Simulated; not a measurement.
# IrLa2In8, a composed functional +U: a self-consistent calculation at fixed positions

Program: an electronic-structure code (development build), plane waves with its own PAW datasets. The cell is strained, with displaced atoms. It was generated, and needn't be a real material.

## Input

Lengths are in Å, energies in eV and positions fractional. Keys for the starting density, mixing and convergence are left out.

```yaml
crystal:
  lattice:
    - [4.789371, -0.089428, 0.027611]
    - [-0.089428, 4.496073, 0.093465]
    - [0.072236, 0.244526, 11.702581]
  atoms:
    - { symbol: Ir, position: [0.022849, 0.967277, 0.519311] }
    - { symbol: La, position: [0.985011, 0.988761, 0.778275] }
    - { symbol: La, position: [0.04996, 0.951326, 0.209948] }
    - { symbol: In, position: [0.505068, 0.985515, 5.0e-06] }
    - { symbol: In, position: [0.989005, 0.577214, 0.006177] }
    - { symbol: In, position: [0.024764, 0.454185, 0.611681] }
    - { symbol: In, position: [0.51785, 0.073272, 0.607041] }
    - { symbol: In, position: [0.971056, 0.494588, 0.369672] }
    - { symbol: In, position: [0.527402, 0.052698, 0.383702] }
    - { symbol: In, position: [0.440057, 0.532587, 0.801331] }
    - { symbol: In, position: [0.557352, 0.39755, 0.235359] }
kpoints:
  mp_grid: { grid: [4, 4, 2], shift: [0.0, 0.0, 0.0] }
magnetization:
  spin_polarized: false
scf:
  occupations: { method: fermi_dirac, width: 0.1121 }
  lower_state_search: "off"
hamiltonian:
  pseudopotentials: { kind: paw }
  xc: { exchange: { pbe: 0.29, rpbe: 0.71 }, correlation: pbe }
  hubbard:
    projectors: all-electron-ortho-atomic
    sites: [{ species: Ir, l: d, u: 1.67, j: 0.65 }]
basis:
  ecutwfc: 420
```

## Result

- Free energy: -69286.1870 eV per cell, -6298.7443 eV per atom (its zero depends on the PAW datasets)
- Energy extrapolated to zero smearing: -69286.0771 eV per cell
- Valence electrons: 143
- k-points at the start of the run: 20
- Spin: not polarised

Electrons near each atom are the smooth valence density's integral over a sphere (radii in Å: Ir 1.40, La 1.40, In 1.40). The spheres may overlap, only waves up to 11 Å⁻¹ are summed, and the values aren't ionic charges.

| Atom | Electrons |
|---|---|
| Ir 1 | 16.27 |
| La 2 | 8.44 |
| La 3 | 8.45 |
| In 4 | 11.44 |
| In 5 | 11.49 |
| In 6 | 11.94 |
| In 7 | 11.76 |
| In 8 | 11.81 |
| In 9 | 11.90 |
| In 10 | 11.54 |
| In 11 | 11.87 |

Eigenvalues of the Hubbard occupation matrices (for one spin):

- Ir 1 5d: 0.78 0.79 0.81 0.87 0.89

Long-wave Fourier components of the smooth valence density, as its integral over the cell times exp(-iG·r), in electrons:

| h k l | d, Å | Re | Im |
|---|---|---|---|
| 0 0 1 | 11.694 | -19.0 | -0.53 |
| 0 0 2 | 5.847 | 6.47 | -0.59 |
| 1 0 0 | 4.786 | 8.41 | 0.49 |
| 0 1 0 | 4.491 | 8.54 | -3.88 |
| 1 0 1 | 4.450 | -6.08 | 1.18 |
| 1 0 -1 | 4.409 | -20.5 | -2.19 |
| 0 1 1 | 4.252 | -16.8 | 12.7 |
| 0 1 -1 | 4.135 | -8.21 | 9.79 |
| 0 0 3 | 3.898 | 10.9 | 9.05 |
| 1 0 2 | 3.728 | 12.2 | -7.89 |
| 1 0 -2 | 3.680 | 16.8 | 7.45 |
| 0 1 2 | 3.636 | 14.8 | 1.08 |
| 0 1 -2 | 3.491 | 21.7 | 13.9 |
| 1 -1 0 | 3.341 | -16.5 | -14.0 |

This state isn't known to be the ground state.
